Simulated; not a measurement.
# CaTl, PBE: a self-consistent calculation at fixed positions

Program: an electronic-structure code (development build), plane waves with its own PAW datasets. The cell is a known structure type with other elements put in, then strained and with its atoms displaced. It was generated, and needn't be a real material.

## Input

Lengths are in Å, energies in eV and positions fractional. Keys for the starting density, mixing and convergence are left out.

```yaml
crystal:
  lattice:
    - [3.625495, 0.113179, -0.042784]
    - [0.113179, 3.818701, -0.092857]
    - [-0.042784, -0.092857, 3.725777]
  atoms:
    - { symbol: Ca, position: [0.928812, 0.056897, 0.048561] }
    - { symbol: Tl, position: [0.505771, 0.457156, 0.549498] }
kpoints:
  mp_grid: { grid: [5, 5, 5], shift: [0.5, 0.5, 0.5] }
magnetization:
  spin_polarized: false
scf:
  occupations: { method: fermi_dirac }
  lower_state_search: "off"
hamiltonian:
  pseudopotentials: { kind: paw }
  xc: pbe
basis:
  ecutwfc: 420
```

## Result

- Free energy: -13261.3190 eV per cell, -6630.6595 eV per atom (its zero depends on the PAW datasets)
- Energy extrapolated to zero smearing: -13261.3022 eV per cell
- Valence electrons: 23
- k-points at the start of the run: 63
- Spin: not polarised

Electrons near each atom are the smooth valence density's integral over a sphere (radii in Å: Ca 1.40, Tl 1.40). The spheres may overlap, only waves up to 11 Å⁻¹ are summed, and the values aren't ionic charges.

| Atom | Electrons |
|---|---|
| Ca 1 | 8.57 |
| Tl 2 | 11.44 |

Long-wave Fourier components of the smooth valence density, as its integral over the cell times exp(-iG·r), in electrons:

| h k l | d, Å | Re | Im |
|---|---|---|---|
| 0 1 0 | 3.810 | -2.07 | -4.66 |
| 0 0 1 | 3.722 | -1.79 | 0.61 |
| 1 0 0 | 3.620 | -2.47 | 3.12 |
| 0 1 -1 | 2.729 | 10.3 | 3.11 |
| 1 1 0 | 2.707 | 11.0 | 1.87 |
| 1 0 -1 | 2.623 | 9.24 | 4.94 |
| 0 1 1 | 2.600 | 9.61 | -3.23 |
| 1 0 1 | 2.568 | 10.1 | -1.25 |
| 1 -1 0 | 2.549 | 8.67 | 1.75 |
| 1 1 -1 | 2.243 | 0.02 | -0.73 |
| 1 1 1 | 2.139 | -0.28 | -0.53 |
| 1 -1 1 | 2.120 | 0.12 | 4.31 |
| 1 -1 -1 | 2.086 | -2.29 | 3.47 |
| 0 2 0 | 1.905 | 5.43 | -0.40 |

This state isn't known to be the ground state.
